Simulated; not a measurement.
# SrPt3Al2, RPBE: a self-consistent calculation at fixed positions

Program: an electronic-structure code (development build), plane waves with its own PAW datasets. The cell is strained, with displaced atoms. It was generated, and needn't be a real material.

## Input

Lengths are in Å, energies in eV and positions fractional. Keys for the starting density, mixing and convergence are left out.

```yaml
crystal:
  lattice:
    - [5.638928, 0.032153, -0.111797]
    - [-2.791619, 4.882362, 0.100723]
    - [-0.076874, 0.03559, 3.915188]
  atoms:
    - { symbol: Sr, position: [0.994269, 0.993136, 0.993781] }
    - { symbol: Pt, position: [0.502977, 0.998359, 0.457097] }
    - { symbol: Pt, position: [0.478808, 0.484347, 0.491126] }
    - { symbol: Pt, position: [0.996668, 0.506006, 0.493663] }
    - { symbol: Al, position: [0.648361, 0.301331, 0.026198] }
    - { symbol: Al, position: [0.30955, 0.629955, 0.001494] }
kpoints:
  mp_grid: { grid: [4, 4, 5], shift: [0.0, 0.0, 0.5] }
magnetization:
  spin_polarized: false
scf:
  occupations: { method: fermi_dirac }
  lower_state_search: "off"
hamiltonian:
  pseudopotentials: { kind: paw }
  xc: rpbe
basis:
  ecutwfc: 420
```

## Result

- Free energy: -42247.5348 eV per cell, -7041.2558 eV per atom (its zero depends on the PAW datasets)
- Energy extrapolated to zero smearing: -42247.4889 eV per cell
- Valence electrons: 70
- k-points at the start of the run: 42
- Spin: not polarised

Electrons near each atom are the smooth valence density's integral over a sphere (radii in Å: Sr 1.40, Pt 1.40, Al 1.40). The spheres may overlap, only waves up to 11 Å⁻¹ are summed, and the values aren't ionic charges.

| Atom | Electrons |
|---|---|
| Sr 1 | 8.09 |
| Pt 2 | 17.19 |
| Pt 3 | 17.16 |
| Pt 4 | 17.15 |
| Al 5 | 2.72 |
| Al 6 | 2.62 |

Long-wave Fourier components of the smooth valence density, as its integral over the cell times exp(-iG·r), in electrons:

| h k l | d, Å | Re | Im |
|---|---|---|---|
| 1 0 0 | 4.910 | -9.10 | -1.33 |
| 0 1 0 | 4.898 | -9.21 | -0.81 |
| 1 -1 0 | 4.860 | -9.23 | 0.16 |
| 0 0 1 | 3.912 | -30.9 | -4.84 |
| 1 -1 -1 | 3.114 | 15.0 | -3.14 |
| 1 0 -1 | 3.098 | 14.8 | -2.33 |
| 0 1 1 | 3.085 | 15.5 | -1.05 |
| 0 1 -1 | 3.030 | 15.5 | 2.35 |
| 1 0 1 | 3.023 | 14.6 | 4.51 |
| 1 -1 1 | 2.985 | 14.5 | 2.96 |
| 1 1 0 | 2.840 | -5.70 | 3.29 |
| 2 -1 0 | 2.818 | -5.17 | -2.86 |
| 1 -2 0 | 2.811 | -5.41 | 1.53 |
| 2 0 0 | 2.455 | 29.1 | 2.52 |

This state isn't known to be the ground state.
